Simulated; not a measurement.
# Ag2FeSnS4, a composed functional +U: a self-consistent calculation at fixed positions

Program: an electronic-structure code (development build), plane waves with its own PAW datasets. The cell is a known structure type with other elements put in, then strained and with its atoms displaced. It was generated, and needn't be a real material.

## Input

Lengths are in Å, energies in eV and positions fractional. Keys for the starting density, mixing and convergence are left out.

```yaml
crystal:
  lattice:
    - [-0.001511, 5.701013, -0.001287]
    - [5.702377, -0.001511, -0.002382]
    - [2.852777, 2.851017, -5.613053]
  atoms:
    - { symbol: Ag, position: [0.77075, 0.244178, 0.503542] }
    - { symbol: Ag, position: [0.236553, 0.746398, 0.491653] }
    - { symbol: Fe, position: [0.989221, 0.007421, 0.017373] }
    - { symbol: Sn, position: [0.470188, 0.54107, 0.983022] }
    - { symbol: S, position: [0.589347, 0.613954, 0.306578] }
    - { symbol: S, position: [0.35304, 0.87358, 0.775149] }
    - { symbol: S, position: [0.114118, 0.098095, 0.261698] }
    - { symbol: S, position: [0.894906, 0.382887, 0.702885] }
kpoints:
  mp_grid: { grid: [4, 4, 3], shift: [0.0, 0.0, 0.5] }
magnetization:
  spin_polarized: false
scf:
  occupations: { method: fermi_dirac }
  lower_state_search: "off"
hamiltonian:
  pseudopotentials: { kind: paw }
  xc: { exchange: slater, correlation: pbe }
  hubbard:
    projectors: all-electron-ortho-atomic
    sites: [{ species: Fe, l: d, u_eff: 6.55 }]
basis:
  ecutwfc: 420
```

## Result

- Free energy: -28429.3021 eV per cell, -3553.6628 eV per atom (its zero depends on the PAW datasets)
- Energy extrapolated to zero smearing: -28429.2856 eV per cell
- Valence electrons: 92
- k-points at the start of the run: 26
- Spin: not polarised

Electrons near each atom are the smooth valence density's integral over a sphere (radii in Å: Ag 1.40, Fe 1.40, Sn 1.40, S 1.32). The spheres may overlap, only waves up to 11 Å⁻¹ are summed, and the values aren't ionic charges.

| Atom | Electrons |
|---|---|
| Ag 1 | 18.34 |
| Ag 2 | 18.43 |
| Fe 3 | 15.17 |
| Sn 4 | 12.30 |
| S 5 | 5.31 |
| S 6 | 5.46 |
| S 7 | 5.39 |
| S 8 | 5.42 |

Eigenvalues of the Hubbard occupation matrices (for one spin):

- Fe 3 3d: 0.13 0.19 0.98 0.98 0.99

Long-wave Fourier components of the smooth valence density, as its integral over the cell times exp(-iG·r), in electrons:

| h k l | d, Å | Re | Im |
|---|---|---|---|
| 0 0 1 | 5.611 | -10.3 | -0.84 |
| 0 1 1 | 5.085 | 6.06 | -0.44 |
| 1 0 1 | 5.084 | -1.62 | -4.85 |
| 0 1 0 | 5.082 | 3.45 | 2.76 |
| 1 0 0 | 5.082 | 6.87 | -2.58 |
| 1 -1 0 | 4.033 | -7.90 | 7.20 |
| 1 1 1 | 4.031 | -6.74 | -1.40 |
| 1 -1 -1 | 3.275 | 45.1 | 14.8 |
| 1 1 2 | 3.275 | 46.6 | 11.1 |
| 1 -1 1 | 3.274 | 44.9 | -8.17 |
| 1 1 0 | 3.272 | 48.4 | -11.7 |
| 0 1 2 | 3.129 | -2.27 | -2.21 |
| 1 0 2 | 3.128 | 8.91 | -6.63 |
| 1 0 -1 | 3.127 | 0.93 | -0.34 |

This state isn't known to be the ground state.
